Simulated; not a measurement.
# Ir6Bi5B2, a composed functional: a self-consistent calculation at fixed positions

Program: an electronic-structure code (development build), plane waves with its own PAW datasets. The cell is a known structure type with other elements put in, at an estimated volume. It was generated, and needn't be a real material.

## Input

Lengths are in Å, energies in eV and positions fractional. Keys for the starting density, mixing and convergence are left out.

```yaml
crystal:
  lattice:
    - [6.844053, 0.0, 0.0]
    - [-3.422027, 5.927127, 0.0]
    - [0.0, 0.0, 5.80774]
  atoms:
    - { symbol: Ir, position: [0.2551, 0.0, 0.2545] }
    - { symbol: Ir, position: [0.7449, 0.7449, 0.7455] }
    - { symbol: Ir, position: [0.0, 0.2551, 0.2545] }
    - { symbol: Ir, position: [0.2551, 0.0, 0.7455] }
    - { symbol: Ir, position: [0.7449, 0.7449, 0.2545] }
    - { symbol: Ir, position: [0.0, 0.2551, 0.7455] }
    - { symbol: Bi, position: [0.3333, 0.6667, 0.5] }
    - { symbol: Bi, position: [0.6667, 0.3333, 0.5] }
    - { symbol: Bi, position: [0.0, 0.5968, 0.0] }
    - { symbol: Bi, position: [0.5968, 0.0, 0.0] }
    - { symbol: Bi, position: [0.4032, 0.4032, 0.0] }
    - { symbol: B, position: [0.0, 0.0, 0.0] }
    - { symbol: B, position: [0.0, 0.0, 0.5] }
kpoints:
  mp_grid: { grid: [3, 3, 3], shift: [0.0, 0.0, 0.0] }
magnetization:
  spin_polarized: false
scf:
  occupations: { method: tetrahedron }
  lower_state_search: "off"
hamiltonian:
  pseudopotentials: { kind: paw }
  xc:
    exchange: { pbe: { weight: 1.0, kappa: 0.784, mu: 0.2108 } }
    correlation: lda
basis:
  ecutwfc: 420
```

## Result

- Free energy: -134776.5959 eV per cell, -10367.4305 eV per atom (its zero depends on the PAW datasets)
- Valence electrons: 183
- k-points at the start of the run: 8
- Spin: not polarised

Electrons near each atom are the smooth valence density's integral over a sphere (radii in Å: Ir 1.40, Bi 1.40, B 1.15). The spheres may overlap, only waves up to 11 Å⁻¹ are summed, and the values aren't ionic charges.

| Atom | Electrons |
|---|---|
| Ir 1 | 16.13 |
| Ir 2 | 16.13 |
| Ir 3 | 16.13 |
| Ir 4 | 16.13 |
| Ir 5 | 16.13 |
| Ir 6 | 16.13 |
| Bi 7 | 12.89 |
| Bi 8 | 12.89 |
| Bi 9 | 13.03 |
| Bi 10 | 13.03 |
| Bi 11 | 13.03 |
| B 12 | 3.00 |
| B 13 | 3.00 |

Long-wave Fourier components of the smooth valence density, as its integral over the cell times exp(-iG·r), in electrons:

| h k l | d, Å | Re | Im |
|---|---|---|---|
| 1 0 0 | 5.927 | 12.1 | 0.00 |
| 0 1 0 | 5.927 | 12.1 | 0.00 |
| 1 -1 0 | 5.927 | 12.1 | 0.00 |
| 0 0 1 | 5.808 | 9.72 | 0.00 |
| 1 0 1 | 4.148 | 3.08 | 0.00 |
| 1 0 -1 | 4.148 | 3.08 | 0.00 |
| 0 1 1 | 4.148 | 3.08 | 0.00 |
| 0 1 -1 | 4.148 | 3.08 | 0.00 |
| 1 -1 1 | 4.148 | 3.09 | 0.00 |
| 1 -1 -1 | 4.148 | 3.09 | 0.00 |
| 1 1 0 | 3.422 | -14.4 | -27.6 |
| 2 -1 0 | 3.422 | -14.4 | 27.6 |
| 1 -2 0 | 3.422 | -14.4 | -27.6 |
| 2 0 0 | 2.964 | -11.7 | 0.00 |

This state isn't known to be the ground state.
